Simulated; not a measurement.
# Ga4Cl8H4, PBE: a self-consistent calculation at fixed positions

Program: an electronic-structure code (development build), plane waves with its own PAW datasets. The cell matches entry 4318449 of the Crystallography Open Database, at 0.996 times its volume per atom.

## Input

Lengths are in Å, energies in eV and positions fractional. Keys for the starting density, mixing and convergence are left out.

```yaml
crystal:
  lattice:
    - [6.194142, 0.0, 0.0]
    - [3.097071, -5.957999, 0.0]
    - [0.606561, 0.0, -9.866315]
  atoms:
    - { symbol: Ga, position: [0.32971, 0.73732, 0.42199] }
    - { symbol: Ga, position: [0.93297, 0.73732, 0.07801] }
    - { symbol: Ga, position: [0.67029, 0.26268, 0.57801] }
    - { symbol: Ga, position: [0.06703, 0.26268, 0.92199] }
    - { symbol: Cl, position: [0.96452, 0.77844, 0.41871] }
    - { symbol: Cl, position: [0.25704, 0.77844, 0.08129] }
    - { symbol: Cl, position: [0.03548, 0.22156, 0.58129] }
    - { symbol: Cl, position: [0.74296, 0.22156, 0.91871] }
    - { symbol: Cl, position: [0.43754, 0.63738, 0.643] }
    - { symbol: Cl, position: [0.92508, 0.63738, 0.857] }
    - { symbol: Cl, position: [0.56246, 0.36262, 0.357] }
    - { symbol: Cl, position: [0.07492, 0.36262, 0.143] }
    - { symbol: H, position: [0.418, 0.88, 0.367] }
    - { symbol: H, position: [0.702, 0.88, 0.133] }
    - { symbol: H, position: [0.582, 0.12, 0.633] }
    - { symbol: H, position: [0.298, 0.12, 0.867] }
kpoints:
  mp_grid: { grid: [4, 3, 2], shift: [0.5, 0.0, 0.0] }
magnetization:
  spin_polarized: false
scf:
  occupations: { method: fermi_dirac }
  lower_state_search: "off"
hamiltonian:
  pseudopotentials: { kind: paw }
  xc: pbe
basis:
  ecutwfc: 420
```

## Result

- Free energy: -23842.3769 eV per cell, -1490.1486 eV per atom (its zero depends on the PAW datasets)
- Energy extrapolated to zero smearing: -23842.3769 eV per cell
- Valence electrons: 112
- k-points at the start of the run: 12
- Spin: not polarised

Electrons near each atom are the smooth valence density's integral over a sphere (radii in Å: Ga 1.40, Cl 1.28, H 0.66). The spheres may overlap, only waves up to 11 Å⁻¹ are summed, and the values aren't ionic charges.

| Atom | Electrons |
|---|---|
| Ga 1 | 12.50 |
| Ga 2 | 12.50 |
| Ga 3 | 12.50 |
| Ga 4 | 12.50 |
| Cl 5 | 6.26 |
| Cl 6 | 6.26 |
| Cl 7 | 6.26 |
| Cl 8 | 6.26 |
| Cl 9 | 6.26 |
| Cl 10 | 6.26 |
| Cl 11 | 6.26 |
| Cl 12 | 6.26 |
| H 13 | 0.76 |
| H 14 | 0.76 |
| H 15 | 0.76 |
| H 16 | 0.76 |

Long-wave Fourier components of the smooth valence density, as its integral over the cell times exp(-iG·r), in electrons:

| h k l | d, Å | Re | Im |
|---|---|---|---|
| 0 1 0 | 5.958 | -12.0 | 0.00 |
| 1 0 0 | 5.488 | 17.9 | 0.00 |
| 1 1 0 | 5.488 | 17.9 | 0.00 |
| 0 1 1 | 5.100 | 20.1 | 0.00 |
| 0 1 -1 | 5.100 | -20.1 | 0.00 |
| 0 0 2 | 4.933 | 30.6 | 0.00 |
| 1 0 1 | 4.911 | 21.0 | 0.00 |
| 1 1 1 | 4.911 | -21.0 | 0.00 |
| 1 0 -1 | 4.689 | 38.3 | 0.00 |
| 1 1 -1 | 4.689 | -38.3 | 0.00 |
| 0 1 2 | 3.800 | 2.22 | 0.00 |
| 0 1 -2 | 3.800 | 2.22 | 0.00 |
| 1 0 2 | 3.772 | 16.5 | 0.00 |
| 1 1 2 | 3.772 | 16.5 | 0.00 |

This state isn't known to be the ground state.
